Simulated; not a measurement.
# MoSn, a composed functional: a self-consistent calculation at fixed positions

Program: an electronic-structure code (development build), plane waves with its own PAW datasets. The cell is a known structure type with other elements put in, then strained and with its atoms displaced. It was generated, and needn't be a real material.

## Input

Lengths are in Å, energies in eV and positions fractional. Keys for the starting density, mixing and convergence are left out.

```yaml
crystal:
  lattice:
    - [-0.005438, 2.769803, 2.770485]
    - [2.782854, -0.000977, 2.766025]
    - [2.791672, 2.774161, -0.009796]
  atoms:
    - { symbol: Mo, position: [0.488707, 0.527717, 0.515422] }
    - { symbol: Sn, position: [0.972835, 0.065344, 0.950955] }
kpoints:
  mp_grid: { grid: [6, 6, 6], shift: [0.0, 0.5, 0.0] }
magnetization:
  spin_polarized: false
scf:
  occupations: { method: methfessel_paxton, width: 0.0441 }
  lower_state_search: "off"
hamiltonian:
  pseudopotentials: { kind: paw }
  xc:
    exchange: { pbe: { weight: 1.0, kappa: 1.182, mu: 0.1574 } }
    correlation: pbe
basis:
  ecutwfc: 420
```

## Result

- Free energy: -10887.5698 eV per cell, -5443.7849 eV per atom (its zero depends on the PAW datasets)
- Energy extrapolated to zero smearing: -10887.5696 eV per cell
- Valence electrons: 28
- k-points at the start of the run: 108
- Spin: not polarised

Electrons near each atom are the smooth valence density's integral over a sphere (radii in Å: Mo 1.40, Sn 1.40). The spheres may overlap, only waves up to 11 Å⁻¹ are summed, and the values aren't ionic charges.

| Atom | Electrons |
|---|---|
| Mo 1 | 12.55 |
| Sn 2 | 12.52 |

Long-wave Fourier components of the smooth valence density, as its integral over the cell times exp(-iG·r), in electrons:

| h k l | d, Å | Re | Im |
|---|---|---|---|
| 0 0 1 | 3.217 | 0.02 | 3.47 |
| 1 0 0 | 3.210 | 0.29 | 0.89 |
| 0 1 0 | 3.204 | -0.21 | -2.04 |
| 1 1 1 | 3.202 | 0.55 | 2.25 |
| 0 1 1 | 2.790 | 14.4 | -2.67 |
| 1 1 0 | 2.773 | 14.3 | -2.51 |
| 1 0 1 | 2.772 | 13.7 | 3.27 |
| 1 0 -1 | 1.972 | 9.28 | 0.01 |
| 1 1 2 | 1.968 | 8.81 | 0.64 |
| 1 -1 0 | 1.965 | 8.36 | 3.82 |
| 0 1 -1 | 1.962 | 8.04 | -3.68 |
| 1 2 1 | 1.962 | 8.73 | -3.25 |
| 2 1 1 | 1.959 | 9.08 | 0.66 |
| 0 1 2 | 1.684 | 1.06 | 1.96 |

This state isn't known to be the ground state.
